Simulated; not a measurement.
# Sn7C7Ge, PBE: a self-consistent calculation at fixed positions

Program: an electronic-structure code (development build), plane waves with its own PAW datasets. The cell is a crystal's, with a point defect. It was generated, and needn't be a real material.

## Input

Lengths are in Å, energies in eV and positions fractional. Keys for the starting density, mixing and convergence are left out.

```yaml
crystal:
  lattice:
    - [3.610843, 0.021724, -0.007208]
    - [-1.786608, 3.13482, 0.011432]
    - [-1.840418, 1.08945, 20.938442]
  atoms:
    - { symbol: Sn, position: [0.01101, 0.005311, 0.004219] }
    - { symbol: Sn, position: [0.188172, 0.790995, 0.567331] }
    - { symbol: Sn, position: [0.294452, 0.754, 0.857452] }
    - { symbol: Sn, position: [0.412411, 0.586395, 0.281936] }
    - { symbol: Sn, position: [0.539047, 0.424139, 0.711927] }
    - { symbol: Sn, position: [0.678223, 0.234512, 0.1433] }
    - { symbol: Sn, position: [0.844909, 0.191409, 0.429662] }
    - { symbol: C, position: [0.043539, 0.982561, 0.107802] }
    - { symbol: C, position: [0.20241, 0.771471, 0.676821] }
    - { symbol: C, position: [0.347101, 0.691101, 0.956724] }
    - { symbol: C, position: [0.447184, 0.528171, 0.393725] }
    - { symbol: C, position: [0.653956, 0.379373, 0.821756] }
    - { symbol: C, position: [0.757944, 0.261983, 0.236061] }
    - { symbol: C, position: [0.896163, 0.159785, 0.533295] }
    - { symbol: Ge, position: [0.146819, 0.829033, 0.339082] }
kpoints:
  mp_grid: { grid: [6, 6, 1], shift: [0.5, 0.0, 0.0] }
magnetization:
  spin_polarized: false
scf:
  occupations: { method: gaussian, width: 0.1444 }
  lower_state_search: "off"
hamiltonian:
  pseudopotentials: { kind: paw }
  xc: pbe
total_charge: -1
basis:
  ecutwfc: 420
```

## Result

- Free energy: -48187.1849 eV per cell, -3212.4790 eV per atom (its zero depends on the PAW datasets)
- Energy extrapolated to zero smearing: -48187.1630 eV per cell
- Valence electrons: 141
- k-points at the start of the run: 18
- Spin: not polarised

Electrons near each atom are the smooth valence density's integral over a sphere (radii in Å: Sn 1.40, C 1.06, Ge 1.40). The spheres may overlap, only waves up to 11 Å⁻¹ are summed, and the values aren't ionic charges.

| Atom | Electrons |
|---|---|
| Sn 1 | 12.42 |
| Sn 2 | 12.52 |
| Sn 3 | 12.63 |
| Sn 4 | 13.01 |
| Sn 5 | 12.47 |
| Sn 6 | 12.77 |
| Sn 7 | 12.71 |
| C 8 | 3.81 |
| C 9 | 3.74 |
| C 10 | 3.73 |
| C 11 | 3.87 |
| C 12 | 3.76 |
| C 13 | 3.87 |
| C 14 | 3.82 |
| Ge 15 | 13.93 |

Long-wave Fourier components of the smooth valence density, as its integral over the cell times exp(-iG·r), in electrons:

| h k l | d, Å | Re | Im |
|---|---|---|---|
| 0 0 1 | 20.932 | -7.21 | -12.4 |
| 0 0 2 | 10.466 | -5.34 | 10.6 |
| 0 0 3 | 6.977 | 9.84 | -1.22 |
| 0 0 4 | 5.233 | -6.56 | -7.83 |
| 0 0 5 | 4.186 | -4.44 | 8.41 |
| 0 0 6 | 3.489 | 10.5 | -6.07 |
| 1 0 0 | 3.144 | 1.05 | -12.0 |
| 0 1 0 | 3.141 | 3.43 | 8.43 |
| 1 0 -1 | 3.132 | -10.4 | 9.98 |
| 0 1 1 | 3.131 | -1.67 | -9.53 |
| 1 -1 -1 | 3.112 | 0.08 | -2.18 |
| 1 -1 0 | 3.098 | -15.3 | -5.07 |
| 1 0 1 | 3.086 | 4.56 | -3.44 |
| 0 1 -1 | 3.081 | 12.9 | 3.55 |

This state isn't known to be the ground state.
